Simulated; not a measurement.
# Ru4Lu2, a composed functional: a self-consistent calculation at fixed positions

Program: an electronic-structure code (development build), plane waves with its own PAW datasets. The cell is a known structure type with other elements put in, at an estimated volume. It was generated, and needn't be a real material.

## Input

Lengths are in Å, energies in eV and positions fractional. Keys for the starting density, mixing and convergence are left out.

```yaml
crystal:
  lattice:
    - [0.0, 3.718175, 3.718175]
    - [3.718175, 0.0, 3.718175]
    - [3.718175, 3.718175, 0.0]
  atoms:
    - { symbol: Ru, position: [0.625, 0.625, 0.625] }
    - { symbol: Ru, position: [0.125, 0.625, 0.625] }
    - { symbol: Ru, position: [0.625, 0.625, 0.125] }
    - { symbol: Ru, position: [0.625, 0.125, 0.625] }
    - { symbol: Lu, position: [0.0, 0.0, 0.0] }
    - { symbol: Lu, position: [0.25, 0.25, 0.25] }
kpoints:
  mp_grid: { grid: [3, 3, 3], shift: [0, 0, 0] }
magnetization:
  spin_polarized: false
scf:
  occupations: { method: fermi_dirac }
hamiltonian:
  pseudopotentials: { kind: paw }
  xc: { exchange: pbe, correlation: pbe, exx: { coeff: 0.155 } }
basis:
  ecutwfc: 420
```

## Result

The hybrid ran on the mesh above. Its free energy and density were then corrected to a 4×4×4 mesh, by adding the change that a PBE run showed between the two meshes.

- Free energy: -52980.9391 eV per cell, -8830.1565 eV per atom (its zero depends on the PAW datasets)
- Valence electrons: 114
- k-points at the start of the run: 4
- Spin: not polarised

Electrons near each atom are the smooth valence density's integral over a sphere (radii in Å: Ru 1.40, Lu 1.40). The spheres may overlap, only waves up to 11 Å⁻¹ are summed, and the values aren't ionic charges.

| Atom | Electrons |
|---|---|
| Ru 1 | 15.34 |
| Ru 2 | 15.34 |
| Ru 3 | 15.34 |
| Ru 4 | 15.34 |
| Lu 5 | 22.96 |
| Lu 6 | 22.96 |

Long-wave Fourier components of the smooth valence density, as the integral over the cell of the density times exp(-iG·r), in electrons:

| h k l | d, Å | Re | Im |
|---|---|---|---|
| 0 0 1 | 4.293 | 2.85 | -2.85 |
| 0 1 0 | 4.293 | 2.85 | -2.85 |
| 1 0 0 | 4.293 | 2.85 | -2.85 |
| 1 1 1 | 4.293 | 2.85 | 2.85 |
| 0 1 -1 | 2.629 | 31.4 | 0.00 |
| 1 0 -1 | 2.629 | 31.4 | 0.00 |
| 1 1 2 | 2.629 | 31.4 | 0.00 |
| 1 2 1 | 2.629 | 31.4 | 0.00 |
| 1 -1 0 | 2.629 | 31.4 | 0.00 |
| 2 1 1 | 2.629 | 31.4 | 0.00 |
| 0 1 2 | 2.242 | 23.7 | 23.7 |
| 0 2 1 | 2.242 | 23.7 | 23.7 |
| 1 0 2 | 2.242 | 23.7 | 23.7 |
| 1 1 -1 | 2.242 | 23.7 | -23.7 |

This state isn't known to be the ground state.
